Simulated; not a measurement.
# ThN, a composed functional: a self-consistent calculation at fixed positions

Program: an electronic-structure code (development build), plane waves with its own PAW datasets. The cell is a known structure type with other elements put in, at an estimated volume. It was generated, and needn't be a real material.

## Input

Lengths are in Å, energies in eV and positions fractional. Keys for the starting density, mixing and convergence are left out.

```yaml
crystal:
  lattice:
    - [0.0, 2.565091, 2.565091]
    - [2.565091, 0.0, 2.565091]
    - [2.565091, 2.565091, 0.0]
  atoms:
    - { symbol: Th, position: [0.0, 0.0, 0.0] }
    - { symbol: "N", position: [0.5, 0.5, 0.5] }
kpoints:
  mp_grid: { grid: [4, 4, 4], shift: [0, 0, 0] }
magnetization:
  spin_polarized: false
scf:
  occupations: { method: fermi_dirac }
hamiltonian:
  pseudopotentials: { kind: paw }
  xc: { preset: r2scan0, exx: 0.345 }
basis:
  ecutwfc: 500
```

## Result

The hybrid ran on the mesh above. Its free energy and density were then corrected to a 6×6×6 mesh, by adding the change that an r2SCAN run showed between the two meshes.

- Free energy: -13627.7988 eV per cell, -6813.8994 eV per atom (its zero depends on the PAW datasets)
- Valence electrons: 17
- k-points at the start of the run: 8
- Spin: not polarised

Electrons near each atom are the smooth valence density's integral over a sphere (radii in Å: Th 1.40, N 1.02). The spheres may overlap, only waves up to 11 Å⁻¹ are summed, and the values aren't ionic charges.

| Atom | Electrons |
|---|---|
| Th 1 | 8.60 |
| N 2 | 4.93 |

Long-wave Fourier components of the smooth valence density, as its integral over the cell times exp(-iG·r), in electrons:

| h k l | d, Å | Re | Im |
|---|---|---|---|
| 0 1 0 | 2.962 | 0.22 | 0.00 |
| 1 0 0 | 2.962 | 0.22 | 0.00 |
| 1 1 1 | 2.962 | 0.22 | 0.00 |
| 0 0 1 | 2.962 | 0.22 | 0.00 |
| 0 1 1 | 2.565 | 5.63 | 0.00 |
| 1 0 1 | 2.565 | 5.63 | 0.00 |
| 1 1 0 | 2.565 | 5.63 | 0.00 |
| 1 2 1 | 1.814 | 2.15 | 0.00 |
| 2 1 1 | 1.814 | 2.15 | 0.00 |
| 0 1 -1 | 1.814 | 2.15 | 0.00 |
| 1 0 -1 | 1.814 | 2.15 | 0.00 |
| 1 1 2 | 1.814 | 2.15 | 0.00 |
| 1 -1 0 | 1.814 | 2.15 | 0.00 |
| 0 1 2 | 1.547 | -1.17 | 0.00 |

This state isn't known to be the ground state.
